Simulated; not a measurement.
# Ru5Er, a composed functional: a self-consistent calculation at fixed positions

Program: an electronic-structure code (development build), plane waves with its own PAW datasets. The cell is a known structure type with other elements put in, at an estimated volume. It was generated, and needn't be a real material.

## Input

Lengths are in Å, energies in eV and positions fractional. Keys for the starting density, mixing and convergence are left out.

```yaml
crystal:
  lattice:
    - [5.10233519, 0.0, 0.0]
    - [-2.5511676, 4.41875759, 0.0]
    - [0.0, 0.0, 4.17071478]
  atoms:
    - { symbol: Ru, position: [0.5, 0.0, 0.5] }
    - { symbol: Ru, position: [0.5, 0.5, 0.5] }
    - { symbol: Ru, position: [0.0, 0.5, 0.5] }
    - { symbol: Er, position: [0.0, 0.0, 0.0] }
    - { symbol: Ru, position: [0.3333, 0.6667, 0.0] }
    - { symbol: Ru, position: [0.6666, 0.3333, 0.0] }
kpoints:
  mp_grid: { grid: [4, 4, 4], shift: [0.0, 0.0, 0.5] }
magnetization:
  spin_polarized: false
scf:
  occupations: { method: gaussian, width: 0.0629 }
  lower_state_search: "off"
hamiltonian:
  pseudopotentials: { kind: paw }
  xc:
    exchange: { pbe: { weight: 1.0, kappa: 1.13, mu: 0.2091 } }
    correlation: pbesol
basis:
  ecutwfc: 420
```

## Result

- Free energy: -41507.1595 eV per cell, -6917.8599 eV per atom (its zero depends on the PAW datasets)
- Energy extrapolated to zero smearing: -41507.1297 eV per cell
- Valence electrons: 102
- k-points at the start of the run: 14
- Spin: not polarised

Electrons near each atom are the smooth valence density's integral over a sphere (radii in Å: Ru 1.40, Er 1.40). The spheres may overlap, only waves up to 11 Å⁻¹ are summed, and the values aren't ionic charges.

| Atom | Electrons |
|---|---|
| Ru 1 | 15.58 |
| Ru 2 | 15.58 |
| Ru 3 | 15.58 |
| Er 4 | 20.13 |
| Ru 5 | 15.50 |
| Ru 6 | 15.50 |

Long-wave Fourier components of the smooth valence density, as its integral over the cell times exp(-iG·r), in electrons:

| h k l | d, Å | Re | Im |
|---|---|---|---|
| 0 1 0 | 4.419 | -7.25 | 0.00 |
| 1 0 0 | 4.419 | -7.26 | 0.00 |
| 1 -1 0 | 4.419 | -7.26 | 0.00 |
| 0 0 1 | 4.171 | 5.18 | 0.00 |
| 0 1 1 | 3.033 | 14.6 | 0.00 |
| 0 1 -1 | 3.033 | 14.6 | 0.00 |
| 1 0 1 | 3.033 | 14.6 | 0.00 |
| 1 0 -1 | 3.033 | 14.6 | 0.00 |
| 1 -1 1 | 3.033 | 14.6 | 0.00 |
| 1 -1 -1 | 3.033 | 14.6 | 0.00 |
| 1 1 0 | 2.551 | 21.0 | 0.01 |
| 1 -2 0 | 2.551 | 21.0 | 0.01 |
| 2 -1 0 | 2.551 | 21.0 | 0.01 |
| 0 2 0 | 2.209 | 24.8 | 0.00 |

This state isn't known to be the ground state.
